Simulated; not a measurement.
# EuF3, r2SCAN: a self-consistent calculation at fixed positions

Program: an electronic-structure code (development build), plane waves with its own PAW datasets. The system is an isolated atom, molecule or cluster in a periodic box.

## Input

Lengths are in Å, energies in eV and positions fractional. Keys for the starting density, mixing and convergence are left out.

```yaml
crystal:
  lattice:
    - [15.584287, 0.0, 0.0]
    - [0.0, 15.584287, 0.0]
    - [0.0, 0.0, 15.584287]
  atoms:
    - { symbol: Eu, position: [0.5, 0.5, 0.5] }
    - { symbol: F, position: [0.421516986, 0.420666975, 0.411375312] }
    - { symbol: F, position: [0.421516986, 0.579333025, 0.411375312] }
    - { symbol: F, position: [0.563514604, 0.5, 0.630788554] }
kpoints:
  mp_grid: { grid: [1, 1, 1], shift: [0.0, 0.0, 0.0] }
magnetization:
  spin_polarized: false
scf:
  occupations: { method: fermi_dirac, width: 0.0108 }
hamiltonian:
  pseudopotentials: { kind: paw }
  xc: r2scan
basis:
  ecutwfc: 500
```

## Result

- Free energy: -11204.5215 eV per cell, -2801.1304 eV per atom (its zero depends on the PAW datasets)
- Energy extrapolated to zero smearing: -11204.5215 eV per cell
- Valence electrons: 38
- k-points at the start of the run: 1
- Spin: not polarised

Electrons near each atom are the smooth valence density's integral over a sphere (radii in Å: Eu 1.40, F 0.96). The spheres may overlap, only waves up to 11 Å⁻¹ are summed, and the values aren't ionic charges.

| Atom | Electrons |
|---|---|
| Eu 1 | 14.57 |
| F 2 | 6.65 |
| F 3 | 6.65 |
| F 4 | 6.66 |

Long-wave Fourier components of the smooth valence density, as its integral over the cell times exp(-iG·r), in electrons:

| h k l | d, Å | Re | Im |
|---|---|---|---|
| 0 0 1 | 15.584 | -32.8 | -2.37 |
| 0 1 0 | 15.584 | -35.6 | 0.00 |
| 1 0 0 | 15.584 | -35.1 | -4.14 |
| 0 1 1 | 11.020 | 30.8 | 1.40 |
| 0 1 -1 | 11.020 | 30.8 | -1.40 |
| 1 0 1 | 11.020 | 24.7 | 5.81 |
| 1 0 -1 | 11.020 | 36.2 | 2.11 |
| 1 1 0 | 11.020 | 33.0 | 3.24 |
| 1 -1 0 | 11.020 | 33.0 | 3.24 |
| 1 1 1 | 8.998 | -23.4 | -4.20 |
| 1 1 -1 | 8.998 | -33.9 | -2.19 |
| 1 -1 1 | 8.998 | -23.4 | -4.20 |
| 1 -1 -1 | 8.998 | -33.9 | -2.19 |
| 0 0 2 | 7.792 | 20.1 | 5.66 |

This state isn't known to be the ground state.
